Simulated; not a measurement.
# Al2Si2Na4Mg2Sb2, r2SCAN: a self-consistent calculation at fixed positions

Program: an electronic-structure code (development build), plane waves with its own PAW datasets. The cell is a stack of two films. It was generated, and needn't be a real material.

## Input

Lengths are in Å, energies in eV and positions fractional. Keys for the starting density, mixing and convergence are left out.

```yaml
crystal:
  lattice:
    - [7.719956, 0.04575, 0.009111]
    - [-0.02677, -4.474089, 0.02539]
    - [0.0113, -0.053823, 9.396728]
  atoms:
    - { symbol: Al, position: [0.93718, 0.518426, 0.303126] }
    - { symbol: Al, position: [0.915287, 0.04833, 0.11296] }
    - { symbol: Si, position: [0.164452, 0.490539, 0.102718] }
    - { symbol: Si, position: [0.707054, 0.979799, 0.298764] }
    - { symbol: Na, position: [0.545176, 0.494754, 0.110518] }
    - { symbol: Na, position: [0.31851, 0.981778, 0.322894] }
    - { symbol: Mg, position: [0.851853, 0.885942, 0.830779] }
    - { symbol: Mg, position: [0.831546, 0.38183, 0.537393] }
    - { symbol: Na, position: [0.480714, 0.896411, 0.561169] }
    - { symbol: Na, position: [0.230146, 0.434494, 0.833492] }
    - { symbol: Sb, position: [0.08769, 0.903587, 0.547667] }
    - { symbol: Sb, position: [0.607838, 0.417016, 0.8269] }
kpoints:
  mp_grid: { grid: [3, 4, 2], shift: [0.5, 0.5, 0.5] }
magnetization:
  spin_polarized: false
scf:
  occupations: { method: fermi_dirac }
  lower_state_search: "off"
hamiltonian:
  pseudopotentials: { kind: paw }
  xc: r2scan
basis:
  ecutwfc: 500
```

## Result

- Free energy: -25163.6860 eV per cell, -2096.9738 eV per atom (its zero depends on the PAW datasets)
- Energy extrapolated to zero smearing: -25163.6318 eV per cell
- Valence electrons: 100
- k-points at the start of the run: 12
- Spin: not polarised

Electrons near each atom are the smooth valence density's integral over a sphere (radii in Å: Al 1.40, Si 1.40, Na 1.40, Mg 1.40, Sb 1.40). The spheres may overlap, only waves up to 11 Å⁻¹ are summed, and the values aren't ionic charges.

| Atom | Electrons |
|---|---|
| Al 1 | 1.98 |
| Al 2 | 1.96 |
| Si 3 | 3.05 |
| Si 4 | 3.17 |
| Na 5 | 8.32 |
| Na 6 | 8.32 |
| Mg 7 | 8.79 |
| Mg 8 | 8.88 |
| Na 9 | 8.26 |
| Na 10 | 8.30 |
| Sb 11 | 13.15 |
| Sb 12 | 13.17 |

Long-wave Fourier components of the smooth valence density, as its integral over the cell times exp(-iG·r), in electrons:

| h k l | d, Å | Re | Im |
|---|---|---|---|
| 0 0 1 | 9.396 | -9.45 | 15.1 |
| 1 0 0 | 7.720 | -2.78 | 4.74 |
| 1 0 1 | 5.972 | -19.8 | 8.39 |
| 1 0 -1 | 5.957 | -2.84 | 3.00 |
| 0 0 2 | 4.698 | 2.22 | 4.74 |
| 0 1 0 | 4.474 | -1.44 | 2.74 |
| 0 1 1 | 4.057 | -22.0 | -15.3 |
| 0 1 -1 | 4.021 | -24.4 | 0.36 |
| 1 0 2 | 4.018 | 7.89 | -2.18 |
| 1 0 -2 | 4.009 | 9.37 | 0.53 |
| 1 -1 0 | 3.891 | 5.86 | -14.6 |
| 2 0 0 | 3.860 | 0.91 | -5.44 |
| 1 1 0 | 3.851 | 16.5 | -5.12 |
| 1 -1 -1 | 3.606 | 23.3 | 1.21 |

This state isn't known to be the ground state.
